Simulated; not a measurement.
# H6O4Li2, r2SCAN: a self-consistent calculation at fixed positions

Program: an electronic-structure code (development build), plane waves with its own PAW datasets. The cell is strained, with displaced atoms. It was generated, and needn't be a real material.

## Input

Lengths are in Å, energies in eV and positions fractional. Keys for the starting density, mixing and convergence are left out.

```yaml
crystal:
  lattice:
    - [3.739505, 4.187843, -0.002886]
    - [3.729606, -4.17901, 0.005099]
    - [1.120704, 0.004219, -3.039405]
  atoms:
    - { symbol: H, position: [0.229206, 0.98699, 0.997698] }
    - { symbol: H, position: [0.015198, 0.777089, 0.007661] }
    - { symbol: H, position: [0.778146, 0.009323, 0.997588] }
    - { symbol: H, position: [0.98387, 0.226075, 0.012139] }
    - { symbol: O, position: [0.202964, 0.791291, 0.999711] }
    - { symbol: O, position: [0.793311, 0.213193, 0.997958] }
    - { symbol: Li, position: [0.34602, 0.649705, 0.507987] }
    - { symbol: Li, position: [0.654977, 0.34179, 0.484442] }
    - { symbol: H, position: [0.245365, 0.225959, 0.374679] }
    - { symbol: H, position: [0.743395, 0.751705, 0.633923] }
    - { symbol: O, position: [0.284385, 0.282808, 0.589719] }
    - { symbol: O, position: [0.718687, 0.721407, 0.383854] }
kpoints:
  mp_grid: { grid: [4, 4, 6], shift: [0.0, 0.5, 0.0] }
magnetization:
  spin_polarized: false
scf:
  occupations: { method: fermi_dirac, width: 0.0928 }
  lower_state_search: "off"
hamiltonian:
  pseudopotentials: { kind: paw }
  xc: r2scan
basis:
  ecutwfc: 500
```

## Result

- Free energy: -2784.0088 eV per cell, -232.0007 eV per atom (its zero depends on the PAW datasets)
- Energy extrapolated to zero smearing: -2784.0088 eV per cell
- Valence electrons: 36
- k-points at the start of the run: 48
- Spin: not polarised

Electrons near each atom are the smooth valence density's integral over a sphere (radii in Å: H 0.66, O 0.95, Li 1.40). The spheres may overlap, only waves up to 11 Å⁻¹ are summed, and the values aren't ionic charges.

| Atom | Electrons |
|---|---|
| H 1 | 0.80 |
| H 2 | 0.89 |
| H 3 | 0.72 |
| H 4 | 0.81 |
| O 5 | 5.90 |
| O 6 | 5.85 |
| Li 7 | 3.38 |
| Li 8 | 3.44 |
| H 9 | 1.29 |
| H 10 | 1.25 |
| O 11 | 5.93 |
| O 12 | 5.92 |

Long-wave Fourier components of the smooth valence density, as its integral over the cell times exp(-iG·r), in electrons:

| h k l | d, Å | Re | Im |
|---|---|---|---|
| 1 0 0 | 5.377 | -0.23 | 0.05 |
| 0 1 0 | 5.369 | -0.38 | -0.08 |
| 1 -1 0 | 4.183 | 1.48 | -0.20 |
| 1 1 0 | 3.504 | 4.10 | 0.17 |
| 0 0 1 | 3.040 | -0.98 | -0.69 |
| 1 0 1 | 3.012 | 12.3 | 0.55 |
| 0 1 1 | 3.007 | 11.5 | 0.56 |
| 1 1 1 | 2.831 | 10.8 | 0.16 |
| 2 0 0 | 2.688 | -17.0 | -0.03 |
| 0 2 0 | 2.684 | -17.4 | 0.28 |
| 2 -1 0 | 2.593 | -5.34 | -0.28 |
| 1 -2 0 | 2.590 | -4.53 | -0.46 |
| 1 -1 1 | 2.461 | -12.4 | -0.75 |
| 1 -1 -1 | 2.457 | -11.9 | 0.30 |

This state isn't known to be the ground state.
